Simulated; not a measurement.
# NaBa2ReO6, PBE: a self-consistent calculation at fixed positions

Program: an electronic-structure code (development build), plane waves with its own PAW datasets. The cell is a slab in vacuum. It was generated, and needn't be a real material.

## Input

Lengths are in Å, energies in eV and positions fractional. Keys for the starting density, mixing and convergence are left out.

```yaml
crystal:
  lattice:
    - [5.911314, 0.0, 0.0]
    - [-0.027776, -5.913125, 0.0]
    - [0.0, 0.0, 11.35447]
  atoms:
    - { symbol: Na, position: [0.373829, 0.384083, 0.07234] }
    - { symbol: Ba, position: [0.914225, 0.386922, 0.272849] }
    - { symbol: Ba, position: [0.375748, 0.841212, 0.256619] }
    - { symbol: Re, position: [0.884621, 0.860192, 0.074523] }
    - { symbol: O, position: [0.909106, 0.922199, 0.229679] }
    - { symbol: O, position: [0.695309, 0.139048, 0.085968] }
    - { symbol: O, position: [0.370566, 0.386138, 0.294809] }
    - { symbol: O, position: [0.085574, 0.664945, 0.080429] }
    - { symbol: O, position: [0.072648, 0.115091, 0.084963] }
    - { symbol: O, position: [0.652222, 0.658594, 0.078603] }
kpoints:
  mp_grid: { grid: [3, 3, 1], shift: [0.0, 0.0, 0.0] }
magnetization:
  spin_polarized: false
scf:
  occupations: { method: fermi_dirac }
  lower_state_search: "off"
hamiltonian:
  pseudopotentials: { kind: paw }
  xc: pbe
basis:
  ecutwfc: 420
```

## Result

- Free energy: -27658.9680 eV per cell, -2765.8968 eV per atom (its zero depends on the PAW datasets)
- Energy extrapolated to zero smearing: -27658.9320 eV per cell
- Valence electrons: 80
- k-points at the start of the run: 5
- Spin: not polarised

Electrons near each atom are the smooth valence density's integral over a sphere (radii in Å: Na 1.40, Ba 1.40, Re 1.40, O 0.95). The spheres may overlap, only waves up to 11 Å⁻¹ are summed, and the values aren't ionic charges.

| Atom | Electrons |
|---|---|
| Na 1 | 8.36 |
| Ba 2 | 7.33 |
| Ba 3 | 7.34 |
| Re 4 | 15.40 |
| O 5 | 5.75 |
| O 6 | 5.58 |
| O 7 | 5.47 |
| O 8 | 5.90 |
| O 9 | 5.66 |
| O 10 | 5.70 |

Long-wave Fourier components of the smooth valence density, as its integral over the cell times exp(-iG·r), in electrons:

| h k l | d, Å | Re | Im |
|---|---|---|---|
| 0 0 1 | 11.354 | 38.7 | -51.8 |
| 0 1 0 | 5.913 | 2.77 | 5.41 |
| 1 0 0 | 5.911 | 9.86 | 4.33 |
| 0 0 2 | 5.677 | -0.62 | -31.4 |
| 0 1 1 | 5.245 | 7.88 | 5.20 |
| 0 1 -1 | 5.245 | 3.09 | 7.65 |
| 1 0 1 | 5.243 | 8.86 | 1.58 |
| 1 0 -1 | 5.243 | 7.07 | 12.7 |
| 1 -1 0 | 4.190 | 18.5 | 2.86 |
| 1 1 0 | 4.171 | 4.99 | 17.4 |
| 0 1 2 | 4.095 | 7.47 | -4.87 |
| 0 1 -2 | 4.095 | -5.56 | 9.23 |
| 1 0 2 | 4.095 | 9.02 | -3.44 |
| 1 0 -2 | 4.095 | -5.72 | 12.6 |

This state isn't known to be the ground state.
